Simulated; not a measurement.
# SrAs6AgTe, PBE: a self-consistent calculation at fixed positions

Program: an electronic-structure code (development build), plane waves with its own PAW datasets. The cell is a known structure type with other elements put in, at an estimated volume. It was generated, and needn't be a real material.

## Input

Lengths are in Å, energies in eV and positions fractional. Keys for the starting density, mixing and convergence are left out.

```yaml
crystal:
  lattice:
    - [3.060728, 5.301337, 0.0]
    - [-3.060728, 5.301337, 0.0]
    - [0.0, 0.0, 6.530242]
  atoms:
    - { symbol: Sr, position: [0.0, 0.0, 0.0] }
    - { symbol: As, position: [0.38, 0.625, 0.3111] }
    - { symbol: As, position: [0.995, 0.38, 0.3111] }
    - { symbol: As, position: [0.625, 0.995, 0.3111] }
    - { symbol: As, position: [0.995, 0.625, 0.6889] }
    - { symbol: As, position: [0.625, 0.38, 0.6889] }
    - { symbol: As, position: [0.38, 0.995, 0.6889] }
    - { symbol: Ag, position: [0.6667, 0.6666, 0.5] }
    - { symbol: Te, position: [0.3333, 0.3334, 0.5] }
kpoints:
  mp_grid: { grid: [4, 4, 3], shift: [0.0, 0.0, 0.0] }
magnetization:
  spin_polarized: false
scf:
  occupations: { method: fermi_dirac, width: 0.0661 }
  lower_state_search: "off"
hamiltonian:
  pseudopotentials: { kind: paw }
  xc: pbe
basis:
  ecutwfc: 420
```

## Result

- Free energy: -47238.2964 eV per cell, -5248.6996 eV per atom (its zero depends on the PAW datasets)
- Energy extrapolated to zero smearing: -47238.2449 eV per cell
- Valence electrons: 135
- k-points at the start of the run: 17
- Spin: not polarised

Electrons near each atom are the smooth valence density's integral over a sphere (radii in Å: Sr 1.40, As 1.40, Ag 1.40, Te 1.40). The spheres may overlap, only waves up to 11 Å⁻¹ are summed, and the values aren't ionic charges.

| Atom | Electrons |
|---|---|
| Sr 1 | 8.08 |
| As 2 | 14.41 |
| As 3 | 14.41 |
| As 4 | 14.41 |
| As 5 | 14.41 |
| As 6 | 14.41 |
| As 7 | 14.41 |
| Ag 8 | 19.35 |
| Te 9 | 15.26 |

Long-wave Fourier components of the smooth valence density, as its integral over the cell times exp(-iG·r), in electrons:

| h k l | d, Å | Re | Im |
|---|---|---|---|
| 0 0 1 | 6.530 | -53.5 | 0.00 |
| 1 0 0 | 5.301 | -18.6 | 4.26 |
| 1 1 0 | 5.301 | -18.6 | -4.26 |
| 0 1 0 | 5.301 | -18.6 | 4.26 |
| 1 0 1 | 4.116 | 23.3 | -3.38 |
| 1 0 -1 | 4.116 | 23.3 | -3.38 |
| 1 1 1 | 4.116 | 23.3 | 3.38 |
| 1 1 -1 | 4.116 | 23.3 | 3.38 |
| 0 1 1 | 4.116 | 23.3 | -3.38 |
| 0 1 -1 | 4.116 | 23.3 | -3.38 |
| 0 0 2 | 3.265 | -17.5 | 0.00 |
| 2 1 0 | 3.061 | -1.66 | 0.00 |
| 1 2 0 | 3.061 | -1.66 | 0.00 |
| 1 -1 0 | 3.061 | -1.66 | 0.00 |

This state isn't known to be the ground state.
